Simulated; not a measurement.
# ONH, a composed functional: a self-consistent calculation at fixed positions

Program: an electronic-structure code (development build), plane waves with its own PAW datasets. The system is an isolated atom, molecule or cluster in a periodic box.

## Input

Lengths are in Å, energies in eV and positions fractional. Keys for the starting density, mixing and convergence are left out.

```yaml
crystal:
  lattice:
    - [13.568724, 0.0, 0.0]
    - [0.0, 12.300326, 0.0]
    - [0.0, 0.0, 12.582527]
  atoms:
    - { symbol: O, position: [0.568037669, 0.489710755, 0.465818794] }
    - { symbol: "N", position: [0.483784499, 0.476505864, 0.534181206] }
    - { symbol: H, position: [0.431962331, 0.523494136, 0.521714573] }
kpoints:
  mp_grid: { grid: [1, 1, 1], shift: [0.0, 0.0, 0.0] }
magnetization:
  spin_polarized: false
scf:
  occupations: { method: fermi_dirac }
  lower_state_search: "off"
hamiltonian:
  pseudopotentials: { kind: paw }
  xc: { exchange: r2scan, correlation: pbe }
basis:
  ecutwfc: 500
```

## Result

- Free energy: -963.7426 eV per cell, -321.2475 eV per atom (its zero depends on the PAW datasets)
- Energy extrapolated to zero smearing: -963.7394 eV per cell
- Valence electrons: 12
- k-points at the start of the run: 1
- Spin: not polarised

Electrons near each atom are the smooth valence density's integral over a sphere (radii in Å: O 0.95, N 1.02, H 0.66). The spheres may overlap, only waves up to 11 Å⁻¹ are summed, and the values aren't ionic charges.

| Atom | Electrons |
|---|---|
| O 1 | 5.49 |
| N 2 | 5.02 |
| H 3 | 1.17 |

Long-wave Fourier components of the smooth valence density, as its integral over the cell times exp(-iG·r), in electrons:

| h k l | d, Å | Re | Im |
|---|---|---|---|
| 1 0 0 | 13.569 | -11.1 | 1.71 |
| 0 0 1 | 12.582 | -11.4 | -0.10 |
| 0 1 0 | 12.300 | -11.6 | -1.05 |
| 1 0 1 | 9.226 | 11.3 | -1.63 |
| 1 0 -1 | 9.226 | 9.94 | -1.64 |
| 1 1 0 | 9.113 | 10.9 | -0.68 |
| 1 -1 0 | 9.113 | 10.6 | -2.67 |
| 0 1 1 | 8.796 | 11.2 | 1.11 |
| 0 1 -1 | 8.796 | 11.0 | 0.88 |
| 1 1 1 | 7.381 | -11.2 | 0.59 |
| 1 1 -1 | 7.381 | -9.63 | 0.72 |
| 1 -1 1 | 7.381 | -10.7 | 2.56 |
| 1 -1 -1 | 7.381 | -9.60 | 2.52 |
| 2 0 0 | 6.784 | 8.78 | -2.86 |

This state isn't known to be the ground state.
